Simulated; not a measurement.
# Ti4Zr6Ga6, PBE: a self-consistent calculation at fixed positions

Program: an electronic-structure code (development build), plane waves with its own PAW datasets. The cell is strained, with displaced atoms. It was generated, and needn't be a real material.

## Input

Lengths are in Å, energies in eV and positions fractional. Keys for the starting density, mixing and convergence are left out.

```yaml
crystal:
  lattice:
    - [7.814049, 0.119451, 0.125448]
    - [-3.803577, 6.659551, 0.115325]
    - [0.087249, 0.14299, 5.420579]
  atoms:
    - { symbol: Ti, position: [0.350917, 0.677739, 0.00549] }
    - { symbol: Ti, position: [0.676222, 0.344179, 0.489499] }
    - { symbol: Ti, position: [0.665982, 0.33056, 0.997908] }
    - { symbol: Ti, position: [0.344721, 0.671669, 0.499231] }
    - { symbol: Zr, position: [0.245939, 0.006928, 0.252891] }
    - { symbol: Zr, position: [0.236397, 0.231879, 0.741348] }
    - { symbol: Zr, position: [0.989425, 0.235438, 0.258058] }
    - { symbol: Zr, position: [0.765034, 0.998846, 0.745881] }
    - { symbol: Zr, position: [0.76522, 0.763121, 0.260101] }
    - { symbol: Zr, position: [0.000301, 0.76631, 0.760948] }
    - { symbol: Ga, position: [0.604556, 0.992924, 0.244711] }
    - { symbol: Ga, position: [0.606234, 0.60069, 0.749597] }
    - { symbol: Ga, position: [0.986348, 0.624298, 0.24525] }
    - { symbol: Ga, position: [0.402357, 0.007683, 0.738905] }
    - { symbol: Ga, position: [0.39614, 0.410096, 0.235075] }
    - { symbol: Ga, position: [0.005114, 0.393519, 0.758123] }
kpoints:
  mp_grid: { grid: [3, 3, 4], shift: [0.5, 0.5, 0.5] }
magnetization:
  spin_polarized: false
scf:
  occupations: { method: fermi_dirac }
  lower_state_search: "off"
hamiltonian:
  pseudopotentials: { kind: paw }
  xc: pbe
basis:
  ecutwfc: 420
```

## Result

- Free energy: -57806.6107 eV per cell, -3612.9132 eV per atom (its zero depends on the PAW datasets)
- Energy extrapolated to zero smearing: -57806.3433 eV per cell
- Valence electrons: 198
- k-points at the start of the run: 18
- Spin: not polarised

Electrons near each atom are the smooth valence density's integral over a sphere (radii in Å: Ti 1.40, Zr 1.40, Ga 1.40). The spheres may overlap, only waves up to 11 Å⁻¹ are summed, and the values aren't ionic charges.

| Atom | Electrons |
|---|---|
| Ti 1 | 10.97 |
| Ti 2 | 10.92 |
| Ti 3 | 10.94 |
| Ti 4 | 10.93 |
| Zr 5 | 10.08 |
| Zr 6 | 10.12 |
| Zr 7 | 10.04 |
| Zr 8 | 10.10 |
| Zr 9 | 10.22 |
| Zr 10 | 10.07 |
| Ga 11 | 12.53 |
| Ga 12 | 12.46 |
| Ga 13 | 12.52 |
| Ga 14 | 12.46 |
| Ga 15 | 12.44 |
| Ga 16 | 12.41 |

Long-wave Fourier components of the smooth valence density, as its integral over the cell times exp(-iG·r), in electrons:

| h k l | d, Å | Re | Im |
|---|---|---|---|
| 1 0 0 | 6.837 | -13.3 | 3.18 |
| 0 1 0 | 6.710 | -10.2 | 2.10 |
| 1 -1 0 | 6.665 | -8.77 | -0.36 |
| 0 0 1 | 5.413 | 0.21 | -0.93 |
| 1 0 1 | 4.359 | 1.18 | 0.57 |
| 0 1 1 | 4.325 | 1.33 | 0.38 |
| 1 -1 1 | 4.203 | -0.72 | -0.19 |
| 1 -1 -1 | 4.201 | -0.17 | 0.09 |
| 1 0 -1 | 4.137 | -1.85 | -0.93 |
| 0 1 -1 | 4.110 | -3.97 | -0.33 |
| 1 1 0 | 3.932 | -5.04 | -2.94 |
| 2 -1 0 | 3.904 | -2.72 | -4.11 |
| 1 -2 0 | 3.833 | -8.81 | -0.77 |
| 2 0 0 | 3.419 | 2.31 | 4.45 |

This state isn't known to be the ground state.
